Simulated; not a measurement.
# La2Co2AlC, BLYP: a self-consistent calculation at fixed positions

Program: an electronic-structure code (development build), plane waves with its own PAW datasets. The cell is a slab in vacuum. It was generated, and needn't be a real material.

## Input

Lengths are in Å, energies in eV and positions fractional. Keys for the starting density, mixing and convergence are left out.

```yaml
crystal:
  lattice:
    - [6.017874, 0.0, 0.0]
    - [-1.187161, -5.874524, 0.0]
    - [0.0, 0.0, 19.63096596]
  atoms:
    - { symbol: La, position: [0.074483, 0.697096, 0.4675941] }
    - { symbol: La, position: [0.674897, 0.080602, 0.46285524] }
    - { symbol: Co, position: [0.250795, 0.262223, 0.43298939] }
    - { symbol: Co, position: [0.534029, 0.533561, 0.50376534] }
    - { symbol: Al, position: [0.20574, 0.224331, 0.56701061] }
    - { symbol: C, position: [0.74408, 0.743643, 0.56085001] }
kpoints:
  mp_grid: { grid: [3, 3, 1], shift: [0.0, 0.5, 0.0] }
magnetization:
  spin_polarized: false
scf:
  occupations: { method: fermi_dirac, width: 0.1261 }
  lower_state_search: "off"
hamiltonian:
  pseudopotentials: { kind: paw }
  xc: blyp
efield:
  axis: 3
  dipole_correction: true
  amplitude: -0.251
basis:
  ecutwfc: 420
```

## Result

- Free energy: -23594.0999 eV per cell, -3932.3500 eV per atom (its zero depends on the PAW datasets)
- Energy extrapolated to zero smearing: -23593.8684 eV per cell
- Valence electrons: 63
- k-points at the start of the run: 5
- Spin: not polarised

Electrons near each atom are the smooth valence density's integral over a sphere (radii in Å: La 1.40, Co 1.39, Al 1.40, C 1.06). The spheres may overlap, only waves up to 11 Å⁻¹ are summed, and the values aren't ionic charges.

| Atom | Electrons |
|---|---|
| La 1 | 8.16 |
| La 2 | 8.16 |
| Co 3 | 16.33 |
| Co 4 | 16.59 |
| Al 5 | 1.72 |
| C 6 | 3.31 |

Long-wave Fourier components of the smooth valence density, as its integral over the cell times exp(-iG·r), in electrons:

| h k l | d, Å | Re | Im |
|---|---|---|---|
| 0 0 1 | 19.631 | -59.4 | -8.32 |
| 0 0 2 | 9.816 | 49.6 | 15.0 |
| 0 0 3 | 6.544 | -36.4 | -19.0 |
| 1 0 0 | 5.899 | -11.5 | -7.10 |
| 0 1 0 | 5.875 | -12.0 | -6.97 |
| 1 0 1 | 5.649 | 5.29 | 5.19 |
| 1 0 -1 | 5.649 | 17.8 | 6.67 |
| 0 1 1 | 5.628 | 5.53 | 4.91 |
| 0 1 -1 | 5.628 | 18.5 | 6.57 |
| 1 0 2 | 5.056 | -0.42 | -1.31 |
| 1 0 -2 | 5.056 | -22.9 | -4.20 |
| 0 1 2 | 5.041 | -0.41 | -0.82 |
| 0 1 -2 | 5.041 | -23.6 | -4.02 |
| 0 0 4 | 4.908 | 22.6 | 19.8 |

This state isn't known to be the ground state.
